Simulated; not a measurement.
# F6VHf, a composed functional: a self-consistent calculation at fixed positions

Program: an electronic-structure code (development build), plane waves with its own PAW datasets. The cell is disordered. It was generated, and needn't be a real material.

## Input

Lengths are in Å, energies in eV and positions fractional. Keys for the starting density, mixing and convergence are left out.

```yaml
crystal:
  lattice:
    - [5.021831, 0.513606, 0.376419]
    - [-0.816766, 5.361715, 0.429943]
    - [-0.902124, -0.378496, 5.358957]
  atoms:
    - { symbol: F, position: [0.243584, 0.750851, 0.349848] }
    - { symbol: F, position: [0.682042, 0.495932, 0.109934] }
    - { symbol: F, position: [0.711796, 0.258117, 0.751822] }
    - { symbol: F, position: [0.5641, 0.537826, 0.456153] }
    - { symbol: F, position: [0.391854, 0.468769, 0.778078] }
    - { symbol: F, position: [0.088555, 0.485385, 0.110374] }
    - { symbol: V, position: [0.724524, 0.017483, 0.308852] }
    - { symbol: Hf, position: [0.189231, 0.956994, 0.837508] }
kpoints:
  mp_grid: { grid: [4, 4, 4], shift: [0.5, 0.0, 0.0] }
magnetization:
  spin_polarized: false
scf:
  occupations: { method: fermi_dirac }
  lower_state_search: "off"
hamiltonian:
  pseudopotentials: { kind: paw }
  xc:
    exchange: { pbe: { weight: 1.0, kappa: 0.9, mu: 0.2068 } }
    correlation: pbesol
basis:
  ecutwfc: 420
```

## Result

- Free energy: -23471.0610 eV per cell, -2933.8826 eV per atom (its zero depends on the PAW datasets)
- Energy extrapolated to zero smearing: -23470.8097 eV per cell
- Valence electrons: 81
- k-points at the start of the run: 32
- Spin: not polarised

Electrons near each atom are the smooth valence density's integral over a sphere (radii in Å: F 0.96, V 1.40, Hf 1.40). The spheres may overlap, only waves up to 11 Å⁻¹ are summed, and the values aren't ionic charges.

| Atom | Electrons |
|---|---|
| F 1 | 6.51 |
| F 2 | 6.46 |
| F 3 | 6.51 |
| F 4 | 6.46 |
| F 5 | 6.49 |
| F 6 | 6.49 |
| V 7 | 11.21 |
| Hf 8 | 23.19 |

Long-wave Fourier components of the smooth valence density, as its integral over the cell times exp(-iG·r), in electrons:

| h k l | d, Å | Re | Im |
|---|---|---|---|
| 0 1 0 | 5.433 | 5.71 | 4.18 |
| 0 0 1 | 5.419 | 8.82 | 6.28 |
| 1 0 0 | 5.034 | -2.98 | -8.85 |
| 0 1 1 | 3.896 | 8.52 | 7.75 |
| 1 0 -1 | 3.880 | -8.46 | -11.6 |
| 0 1 -1 | 3.780 | -4.90 | -13.1 |
| 1 -1 0 | 3.768 | -3.38 | -12.2 |
| 1 1 0 | 3.621 | 28.6 | -6.22 |
| 1 0 1 | 3.522 | 28.4 | -8.84 |
| 1 -1 -1 | 3.239 | -21.4 | -20.0 |
| 1 1 -1 | 3.082 | -15.2 | -22.7 |
| 1 -1 1 | 2.967 | 18.1 | -4.08 |
| 1 1 1 | 2.944 | 8.70 | 5.80 |
| 0 2 0 | 2.716 | 31.0 | 8.15 |

This state isn't known to be the ground state.
